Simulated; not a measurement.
# Tl4Bi2Hf2S8, PBE: a self-consistent calculation at fixed positions

Program: an electronic-structure code (development build), plane waves with its own PAW datasets. The cell is a known structure type with other elements put in, then strained and with its atoms displaced. It was generated, and needn't be a real material.

## Input

Lengths are in Å, energies in eV and positions fractional. Keys for the starting density, mixing and convergence are left out.

```yaml
crystal:
  lattice:
    - [-0.014591, 8.186264, -0.075868]
    - [7.663022, -4.106853, 0.04547]
    - [2.185188, 0.054499, -6.452952]
  atoms:
    - { symbol: Tl, position: [0.624313, 0.503587, 0.762481] }
    - { symbol: Tl, position: [0.131056, 0.498176, 0.722429] }
    - { symbol: Tl, position: [0.400101, 0.502972, 0.233548] }
    - { symbol: Tl, position: [0.864932, 0.492944, 0.269847] }
    - { symbol: Bi, position: [0.628716, 0.008997, 0.73356] }
    - { symbol: Bi, position: [0.367434, 0.980269, 0.247932] }
    - { symbol: Hf, position: [0.128437, 0.995807, 0.752876] }
    - { symbol: Hf, position: [0.876555, 0.996848, 0.260942] }
    - { symbol: S, position: [0.204537, 0.186447, 0.994778] }
    - { symbol: S, position: [0.992092, 0.779643, 0.536511] }
    - { symbol: S, position: [0.817545, 0.808763, 0.99499] }
    - { symbol: S, position: [0.984651, 0.188621, 0.506706] }
    - { symbol: S, position: [0.458182, 0.222427, 0.50234] }
    - { symbol: S, position: [0.240659, 0.804415, 0.947616] }
    - { symbol: S, position: [0.552818, 0.80363, 0.433688] }
    - { symbol: S, position: [0.766387, 0.208244, 0.046803] }
kpoints:
  mp_grid: { grid: [3, 3, 3], shift: [0.0, 0.0, 0.5] }
magnetization:
  spin_polarized: false
scf:
  occupations: { method: fermi_dirac }
  lower_state_search: "off"
hamiltonian:
  pseudopotentials: { kind: paw }
  xc: pbe
basis:
  ecutwfc: 420
```

## Result

- Free energy: -109239.9256 eV per cell, -6827.4953 eV per atom (its zero depends on the PAW datasets)
- Energy extrapolated to zero smearing: -109239.7926 eV per cell
- Valence electrons: 182
- k-points at the start of the run: 14
- Spin: not polarised

Electrons near each atom are the smooth valence density's integral over a sphere (radii in Å: Tl 1.40, Bi 1.40, Hf 1.40, S 1.32). The spheres may overlap, only waves up to 11 Å⁻¹ are summed, and the values aren't ionic charges.

| Atom | Electrons |
|---|---|
| Tl 1 | 11.18 |
| Tl 2 | 11.17 |
| Tl 3 | 11.19 |
| Tl 4 | 11.18 |
| Bi 5 | 12.62 |
| Bi 6 | 12.63 |
| Hf 7 | 24.00 |
| Hf 8 | 23.89 |
| S 9 | 5.36 |
| S 10 | 5.34 |
| S 11 | 5.37 |
| S 12 | 5.37 |
| S 13 | 5.28 |
| S 14 | 5.39 |
| S 15 | 5.39 |
| S 16 | 5.28 |

Long-wave Fourier components of the smooth valence density, as its integral over the cell times exp(-iG·r), in electrons:

| h k l | d, Å | Re | Im |
|---|---|---|---|
| 0 1 0 | 7.253 | 40.7 | 1.81 |
| 1 -1 0 | 7.157 | 19.6 | -2.73 |
| 1 0 0 | 7.101 | 18.5 | 1.62 |
| 0 0 1 | 6.454 | -3.44 | -0.16 |
| 0 1 1 | 5.838 | 0.20 | 0.58 |
| 1 0 1 | 5.248 | 19.5 | 0.40 |
| 1 -1 -1 | 5.172 | -16.5 | -2.38 |
| 1 -1 1 | 4.487 | 19.4 | -3.61 |
| 1 0 -1 | 4.412 | -19.3 | -6.02 |
| 0 1 -1 | 4.200 | 0.36 | 0.39 |
| 1 -2 0 | 4.180 | 9.95 | 0.27 |
| 1 1 0 | 4.147 | 18.2 | -1.36 |
| 2 -1 0 | 4.093 | -3.46 | 0.02 |
| 1 1 1 | 4.050 | 15.4 | -4.52 |

This state isn't known to be the ground state.
